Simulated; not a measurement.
# Rh6Mo2N8, PBE: a self-consistent calculation at fixed positions

Program: an electronic-structure code (development build), plane waves with its own PAW datasets. The cell is a known structure type with other elements put in, then strained and with its atoms displaced. It was generated, and needn't be a real material.

## Input

Lengths are in Å, energies in eV and positions fractional. Keys for the starting density, mixing and convergence are left out.

```yaml
crystal:
  lattice:
    - [6.34636, 0.01674, -0.016784]
    - [0.014501, 5.805132, 0.0306]
    - [-0.013612, 0.02865, 5.117695]
  atoms:
    - { symbol: Rh, position: [0.256805, 0.84841, 0.658197] }
    - { symbol: Rh, position: [0.245606, 0.158466, 0.149939] }
    - { symbol: Rh, position: [0.741584, 0.848621, 0.673112] }
    - { symbol: Rh, position: [0.754934, 0.150661, 0.158691] }
    - { symbol: Rh, position: [0.996488, 0.316382, 0.679677] }
    - { symbol: Rh, position: [0.493648, 0.680074, 0.186632] }
    - { symbol: Mo, position: [0.006267, 0.671462, 0.163735] }
    - { symbol: Mo, position: [0.498887, 0.320493, 0.653228] }
    - { symbol: "N", position: [0.756889, 0.831549, 0.026824] }
    - { symbol: "N", position: [0.741646, 0.160394, 0.511407] }
    - { symbol: "N", position: [0.250207, 0.834939, 0.015256] }
    - { symbol: "N", position: [0.256111, 0.161366, 0.531187] }
    - { symbol: "N", position: [0.99509, 0.288747, 0.105868] }
    - { symbol: "N", position: [0.501762, 0.715336, 0.593113] }
    - { symbol: "N", position: [0.999834, 0.670383, 0.593667] }
    - { symbol: "N", position: [0.491472, 0.319047, 0.079589] }
kpoints:
  mp_grid: { grid: [3, 3, 4], shift: [0.0, 0.0, 0.0] }
magnetization:
  spin_polarized: false
scf:
  occupations: { method: fermi_dirac }
  lower_state_search: "off"
hamiltonian:
  pseudopotentials: { kind: paw }
  xc: pbe
basis:
  ecutwfc: 420
```

## Result

- Free energy: -51390.5444 eV per cell, -3211.9090 eV per atom (its zero depends on the PAW datasets)
- Energy extrapolated to zero smearing: -51390.3807 eV per cell
- Valence electrons: 170
- k-points at the start of the run: 19
- Spin: not polarised

Electrons near each atom are the smooth valence density's integral over a sphere (radii in Å: Rh 1.40, Mo 1.40, N 1.02). The spheres may overlap, only waves up to 11 Å⁻¹ are summed, and the values aren't ionic charges.

| Atom | Electrons |
|---|---|
| Rh 1 | 17.46 |
| Rh 2 | 17.32 |
| Rh 3 | 17.41 |
| Rh 4 | 17.46 |
| Rh 5 | 16.47 |
| Rh 6 | 16.52 |
| Mo 7 | 12.92 |
| Mo 8 | 13.03 |
| N 9 | 5.19 |
| N 10 | 5.21 |
| N 11 | 5.19 |
| N 12 | 5.16 |
| N 13 | 5.29 |
| N 14 | 5.29 |
| N 15 | 4.92 |
| N 16 | 4.99 |

Long-wave Fourier components of the smooth valence density, as its integral over the cell times exp(-iG·r), in electrons:

| h k l | d, Å | Re | Im |
|---|---|---|---|
| 1 0 0 | 6.346 | -0.78 | -0.90 |
| 0 1 0 | 5.805 | 14.1 | -0.67 |
| 0 0 1 | 5.117 | 0.54 | 0.47 |
| 1 1 0 | 4.294 | -0.46 | -7.11 |
| 1 -1 0 | 4.272 | -1.45 | 8.83 |
| 1 0 -1 | 3.994 | 1.73 | -5.16 |
| 1 0 1 | 3.973 | 0.72 | 4.63 |
| 0 1 1 | 3.860 | -5.15 | -0.69 |
| 0 1 -1 | 3.818 | 6.33 | -3.93 |
| 1 -1 -1 | 3.299 | 2.11 | 3.19 |
| 1 1 1 | 3.297 | 1.77 | -4.17 |
| 1 1 -1 | 3.282 | -0.14 | 6.03 |
| 1 -1 1 | 3.261 | 4.32 | -2.66 |
| 2 0 0 | 3.173 | -5.84 | 1.46 |

This state isn't known to be the ground state.
